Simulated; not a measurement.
# H2FeGa2, PBE: a self-consistent calculation at fixed positions

Program: an electronic-structure code (development build), plane waves with its own PAW datasets. The cell is a known structure type with other elements put in, then strained and with its atoms displaced. It was generated, and needn't be a real material.

## Input

Lengths are in Å, energies in eV and positions fractional. Keys for the starting density, mixing and convergence are left out.

```yaml
crystal:
  lattice:
    - [2.018858, 3.60648, -0.051301]
    - [-2.032656, 3.614446, -0.069016]
    - [0.019164, -0.075148, 4.188316]
  atoms:
    - { symbol: H, position: [0.300617, 0.411609, 0.11517] }
    - { symbol: H, position: [0.638122, 0.633777, 0.881659] }
    - { symbol: Fe, position: [0.972784, 0.013753, 0.984948], spin: 4.0 }
    - { symbol: Ga, position: [0.373147, 0.342003, 0.480581] }
    - { symbol: Ga, position: [0.693293, 0.650095, 0.512966] }
kpoints:
  mp_grid: { grid: [5, 5, 4], shift: [0.5, 0.0, 0.0] }
magnetization:
  spin_polarized: true
scf:
  occupations: { method: fermi_dirac }
hamiltonian:
  pseudopotentials: { kind: paw }
  xc: pbe
basis:
  ecutwfc: 420
```

## Result

- Free energy: -12074.3360 eV per cell, -2414.8672 eV per atom (its zero depends on the PAW datasets)
- Energy extrapolated to zero smearing: -12074.2779 eV per cell
- Valence electrons: 44
- k-points at the start of the run: 51
- Spin: collinear
- Total spin moment of the cell: about 3.7 μB

Electrons near each atom are the smooth valence density's integral over a sphere (radii in Å: H 0.66, Fe 1.40, Ga 1.40). The spheres may overlap, only waves up to 11 Å⁻¹ are summed, and the values aren't ionic charges. The spin moments are the program's own, from other spheres that don't overlap.

| Atom | Electrons | Spin moment, μB |
|---|---|---|
| H 1 | 0.68 | 0.04 |
| H 2 | 0.67 | 0.04 |
| Fe 3 | 14.86 | 3.07 |
| Ga 4 | 12.46 | 0.01 |
| Ga 5 | 12.44 | 0.01 |

Long-wave Fourier components of the smooth valence density, as its integral over the cell times exp(-iG·r), in electrons:

| h k l | d, Å | Re | Im |
|---|---|---|---|
| 0 0 1 | 4.186 | -6.74 | 0.83 |
| 1 1 0 | 3.609 | 4.38 | 2.48 |
| 0 1 0 | 3.538 | -0.11 | -1.18 |
| 1 0 0 | 3.527 | 1.04 | 4.15 |
| 1 1 -1 | 2.781 | 14.8 | -1.17 |
| 0 1 -1 | 2.736 | 21.5 | -1.86 |
| 1 0 -1 | 2.710 | 21.2 | -1.55 |
| 1 1 1 | 2.688 | 19.2 | 0.60 |
| 1 0 1 | 2.685 | 16.5 | 1.15 |
| 0 1 1 | 2.670 | 17.4 | 0.63 |
| 0 0 2 | 2.093 | 22.8 | 2.23 |
| 1 2 0 | 2.072 | 23.2 | -2.28 |
| 2 1 0 | 2.065 | 22.2 | -2.90 |
| 1 -1 0 | 2.026 | 22.6 | -0.76 |

This state isn't known to be the ground state.
